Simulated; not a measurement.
# Tm2Co2S6, r2SCAN: a self-consistent calculation at fixed positions

Program: an electronic-structure code (development build), plane waves with its own PAW datasets. The cell is a known structure type with other elements put in, at an estimated volume. It was generated, and needn't be a real material.

## Input

Lengths are in Å, energies in eV and positions fractional. Keys for the starting density, mixing and convergence are left out.

```yaml
crystal:
  lattice:
    - [3.76773442, 0.0, 0.0]
    - [1.88386771, -5.75672625, 0.0]
    - [0.0, 0.0, -8.62626694]
  atoms:
    - { symbol: Tm, position: [0.7554, 0.4892, 0.75] }
    - { symbol: Tm, position: [0.2446, 0.5108, 0.25] }
    - { symbol: Co, position: [0.0, 0.0, 0.0] }
    - { symbol: Co, position: [0.0, 0.0, 0.5] }
    - { symbol: S, position: [0.35825, 0.2835, 0.94272] }
    - { symbol: S, position: [0.64175, 0.7165, 0.44272] }
    - { symbol: S, position: [0.64175, 0.7165, 0.05728] }
    - { symbol: S, position: [0.35825, 0.2835, 0.55728] }
    - { symbol: S, position: [0.08297, 0.83406, 0.75] }
    - { symbol: S, position: [0.91703, 0.16594, 0.25] }
kpoints:
  mp_grid: { grid: [5, 3, 2], shift: [0.0, 0.0, 0.0] }
magnetization:
  spin_polarized: false
scf:
  occupations: { method: cold, width: 0.0113 }
  lower_state_search: standard
hamiltonian:
  pseudopotentials: { kind: paw }
  xc: r2scan
basis:
  ecutwfc: 500
```

## Result

- Free energy: -41551.8508 eV per cell, -4155.1851 eV per atom (its zero depends on the PAW datasets)
- Energy extrapolated to zero smearing: -41551.8507 eV per cell
- Valence electrons: 116
- k-points at the start of the run: 16
- Spin: not polarised

Electrons near each atom are the smooth valence density's integral over a sphere (radii in Å: Tm 1.40, Co 1.39, S 1.32). The spheres may overlap, only waves up to 11 Å⁻¹ are summed, and the values aren't ionic charges.

| Atom | Electrons |
|---|---|
| Tm 1 | 20.83 |
| Tm 2 | 20.83 |
| Co 3 | 16.37 |
| Co 4 | 16.37 |
| S 5 | 5.30 |
| S 6 | 5.30 |
| S 7 | 5.30 |
| S 8 | 5.30 |
| S 9 | 5.35 |
| S 10 | 5.35 |

Long-wave Fourier components of the smooth valence density, as its integral over the cell times exp(-iG·r), in electrons:

| h k l | d, Å | Re | Im |
|---|---|---|---|
| 0 1 0 | 5.757 | -8.58 | 0.00 |
| 0 1 1 | 4.788 | 0.98 | 0.00 |
| 0 1 -1 | 4.788 | -0.98 | 0.00 |
| 0 0 2 | 4.313 | -4.33 | 0.00 |
| 1 0 0 | 3.581 | 25.4 | 0.00 |
| 1 1 0 | 3.581 | 25.4 | 0.00 |
| 0 1 2 | 3.452 | 55.1 | 0.00 |
| 0 1 -2 | 3.452 | 55.1 | 0.00 |
| 1 0 1 | 3.307 | -26.6 | 0.00 |
| 1 0 -1 | 3.307 | 26.6 | 0.00 |
| 1 1 1 | 3.307 | 26.6 | 0.00 |
| 1 1 -1 | 3.307 | -26.6 | 0.00 |
| 0 2 0 | 2.878 | 43.7 | 0.00 |
| 1 0 2 | 2.755 | 15.0 | 0.00 |

This state isn't known to be the ground state.
